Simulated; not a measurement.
# Ba2WNiO6, HSE06: a self-consistent calculation at fixed positions

Program: an electronic-structure code (development build), plane waves with its own PAW datasets. The cell matches entry 1541639 of the Crystallography Open Database, at 0.997 times its volume per atom.

## Input

Lengths are in Å, energies in eV and positions fractional. Keys for the starting density, mixing and convergence are left out.

```yaml
crystal:
  lattice:
    - [0.0, 4.028177, 4.028177]
    - [4.028177, 0.0, 4.028177]
    - [4.028177, 4.028177, 0.0]
  atoms:
    - { symbol: Ba, position: [0.25, 0.25, 0.25] }
    - { symbol: Ba, position: [0.75, 0.75, 0.75] }
    - { symbol: W, position: [0.0, 0.0, 0.0] }
    - { symbol: Ni, position: [0.5, 0.5, 0.5] }
    - { symbol: O, position: [0.753, 0.247, 0.247] }
    - { symbol: O, position: [0.247, 0.753, 0.247] }
    - { symbol: O, position: [0.247, 0.753, 0.753] }
    - { symbol: O, position: [0.753, 0.247, 0.753] }
    - { symbol: O, position: [0.247, 0.247, 0.753] }
    - { symbol: O, position: [0.753, 0.753, 0.247] }
kpoints:
  mp_grid: { grid: [2, 2, 2], shift: [0, 0, 0] }
magnetization:
  spin_polarized: false
scf:
  occupations: { method: fermi_dirac }
hamiltonian:
  pseudopotentials: { kind: paw }
  xc: hse06
total_charge: 2
basis:
  ecutwfc: 420
```

## Result

The hybrid ran on the mesh above. Its free energy and density were then corrected to a 4×4×4 mesh, by adding the change that a PBE run showed between the two meshes.

- Free energy: -31563.2155 eV per cell, -3156.3215 eV per atom (its zero depends on the PAW datasets)
- Valence electrons: 86
- k-points at the start of the run: 3
- Spin: not polarised

Electrons near each atom are the smooth valence density's integral over a sphere (radii in Å: Ba 1.40, W 1.40, Ni 1.38, O 0.95). The spheres may overlap, only waves up to 11 Å⁻¹ are summed, and the values aren't ionic charges.

| Atom | Electrons |
|---|---|
| Ba 1 | 7.31 |
| Ba 2 | 7.31 |
| W 3 | 12.56 |
| Ni 4 | 17.41 |
| O 5 | 5.63 |
| O 6 | 5.63 |
| O 7 | 5.63 |
| O 8 | 5.63 |
| O 9 | 5.63 |
| O 10 | 5.63 |

Long-wave Fourier components of the smooth valence density, as its integral over the cell times exp(-iG·r), in electrons:

| h k l | d, Å | Re | Im |
|---|---|---|---|
| 0 0 1 | 4.651 | -4.84 | 0.00 |
| 0 1 0 | 4.651 | -4.84 | 0.00 |
| 1 0 0 | 4.651 | -4.84 | 0.00 |
| 1 1 1 | 4.651 | -4.84 | 0.00 |
| 0 1 1 | 4.028 | 23.5 | 0.00 |
| 1 0 1 | 4.028 | 23.5 | 0.00 |
| 1 1 0 | 4.028 | 23.5 | 0.00 |
| 0 1 -1 | 2.848 | 17.0 | 0.00 |
| 1 0 -1 | 2.848 | 17.0 | 0.00 |
| 1 1 2 | 2.848 | 17.0 | 0.00 |
| 1 -1 0 | 2.848 | 17.0 | 0.00 |
| 1 2 1 | 2.848 | 17.0 | 0.00 |
| 2 1 1 | 2.848 | 17.0 | 0.00 |
| 1 1 -1 | 2.429 | -6.70 | 0.00 |

This state isn't known to be the ground state.
